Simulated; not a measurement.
# Na2Cl2, r2SCAN: a self-consistent calculation at fixed positions

Program: an electronic-structure code (development build), plane waves with its own PAW datasets. The cell is strained, with displaced atoms. It was generated, and needn't be a real material.

## Input

Lengths are in Å, energies in eV and positions fractional. Keys for the starting density, mixing and convergence are left out.

```yaml
crystal:
  lattice:
    - [-2.882949, -0.003743, 2.81521]
    - [2.906286, -0.0485, 2.838547]
    - [-0.044756, 5.51646, -0.052243]
  atoms:
    - { symbol: Na, position: [0.01868, 0.974226, 0.972856] }
    - { symbol: Na, position: [0.533931, 0.496188, 0.492352] }
    - { symbol: Cl, position: [0.04809, 0.983913, 0.496816] }
    - { symbol: Cl, position: [0.453187, 0.53516, 0.010751] }
kpoints:
  mp_grid: { grid: [5, 5, 3], shift: [0.5, 0.0, 0.5] }
magnetization:
  spin_polarized: false
scf:
  occupations: { method: fermi_dirac }
  lower_state_search: "off"
hamiltonian:
  pseudopotentials: { kind: paw }
  xc: r2scan
basis:
  ecutwfc: 500
```

## Result

- Free energy: -5152.4761 eV per cell, -1288.1190 eV per atom (its zero depends on the PAW datasets)
- Energy extrapolated to zero smearing: -5152.4761 eV per cell
- Valence electrons: 32
- k-points at the start of the run: 38
- Spin: not polarised

Electrons near each atom are the smooth valence density's integral over a sphere (radii in Å: Na 1.40, Cl 1.28). The spheres may overlap, only waves up to 11 Å⁻¹ are summed, and the values aren't ionic charges.

| Atom | Electrons |
|---|---|
| Na 1 | 8.30 |
| Na 2 | 8.24 |
| Cl 3 | 6.26 |
| Cl 4 | 6.27 |

Long-wave Fourier components of the smooth valence density, as its integral over the cell times exp(-iG·r), in electrons:

| h k l | d, Å | Re | Im |
|---|---|---|---|
| 0 0 1 | 5.515 | -0.11 | 0.45 |
| 0 1 0 | 4.060 | 0.00 | 2.62 |
| 1 0 0 | 4.028 | 0.10 | -2.22 |
| 0 1 -1 | 3.309 | 5.75 | 0.07 |
| 1 0 -1 | 3.257 | 5.72 | -3.90 |
| 1 0 1 | 3.249 | 5.95 | -0.55 |
| 0 1 1 | 3.232 | 5.62 | 3.40 |
| 1 -1 0 | 2.894 | 18.7 | -3.01 |
| 1 1 0 | 2.826 | 19.3 | -1.34 |
| 0 0 2 | 2.758 | 18.6 | 2.47 |
| 1 -1 1 | 2.580 | 0.00 | 2.70 |
| 1 -1 -1 | 2.546 | -0.58 | 1.59 |
| 1 1 -1 | 2.535 | 0.17 | 1.60 |
| 1 1 1 | 2.497 | -0.03 | 2.65 |

This state isn't known to be the ground state.
